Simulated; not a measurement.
# Rb4In6, a composed functional: a self-consistent calculation at fixed positions

Program: an electronic-structure code (development build), plane waves with its own PAW datasets. The cell is a known structure type with other elements put in, then strained and with its atoms displaced. It was generated, and needn't be a real material.

## Input

Lengths are in Å, energies in eV and positions fractional. Keys for the starting density, mixing and convergence are left out.

```yaml
crystal:
  lattice:
    - [0.074137, 6.989312, -0.090255]
    - [7.130372, 0.074137, 0.020983]
    - [3.577184, 3.639561, -8.412948]
  atoms:
    - { symbol: Rb, position: [0.240453, 0.7621, 0.496966] }
    - { symbol: In, position: [0.998758, 0.287015, 0.010474] }
    - { symbol: In, position: [0.72765, 0.993026, 0.971056] }
    - { symbol: In, position: [0.983909, 0.702195, 0.021001] }
    - { symbol: In, position: [0.288155, 0.034698, 0.981645] }
    - { symbol: In, position: [0.110398, 0.143654, 0.723003] }
    - { symbol: In, position: [0.845829, 0.84913, 0.297255] }
    - { symbol: Rb, position: [0.398394, 0.373807, 0.205036] }
    - { symbol: Rb, position: [0.638162, 0.62876, 0.763926] }
    - { symbol: Rb, position: [0.764078, 0.24732, 0.500367] }
kpoints:
  mp_grid: { grid: [2, 2, 1], shift: [0, 0, 0] }
magnetization:
  spin_polarized: false
scf:
  occupations: { method: cold, width: 0.0271 }
hamiltonian:
  pseudopotentials: { kind: paw }
  xc:
    exchange: pbe
    correlation: pbe
    exx: { coeff: 0.49, omega: 0.138 }
basis:
  ecutwfc: 420
```

## Result

The hybrid ran on the mesh above. Its free energy and density were then corrected to a 3×3×2 mesh, by adding the change that a PBE run showed between the two meshes.

- Free energy: -46723.6250 eV per cell, -4672.3625 eV per atom (its zero depends on the PAW datasets)
- Valence electrons: 114
- k-points at the start of the run: 4
- Spin: not polarised

Electrons near each atom are the smooth valence density's integral over a sphere (radii in Å: Rb 1.40, In 1.40). The spheres may overlap, only waves up to 11 Å⁻¹ are summed, and the values aren't ionic charges.

| Atom | Electrons |
|---|---|
| Rb 1 | 7.45 |
| In 2 | 11.42 |
| In 3 | 11.45 |
| In 4 | 11.41 |
| In 5 | 11.41 |
| In 6 | 11.42 |
| In 7 | 11.34 |
| Rb 8 | 7.45 |
| Rb 9 | 7.45 |
| Rb 10 | 7.45 |

Long-wave Fourier components of the smooth valence density, as its integral over the cell times exp(-iG·r), in electrons:

| h k l | d, Å | Re | Im |
|---|---|---|---|
| 0 0 1 | 8.376 | 29.2 | 1.67 |
| 0 1 0 | 6.575 | 20.9 | -1.85 |
| 0 1 1 | 6.545 | 19.2 | 0.11 |
| 1 0 1 | 6.508 | 17.7 | -0.36 |
| 1 0 0 | 6.390 | 24.1 | 4.74 |
| 1 1 1 | 5.043 | 7.74 | 2.13 |
| 1 -1 0 | 4.938 | 14.8 | 0.70 |
| 1 0 2 | 4.418 | 2.32 | -3.82 |
| 0 1 -1 | 4.410 | 1.29 | -7.58 |
| 0 1 2 | 4.383 | 2.08 | 7.29 |
| 1 1 2 | 4.348 | -1.96 | -0.86 |
| 1 0 -1 | 4.308 | 4.67 | -1.16 |
| 1 -1 1 | 4.297 | 0.06 | -0.01 |
| 1 1 0 | 4.294 | -4.00 | -0.82 |

This state isn't known to be the ground state.
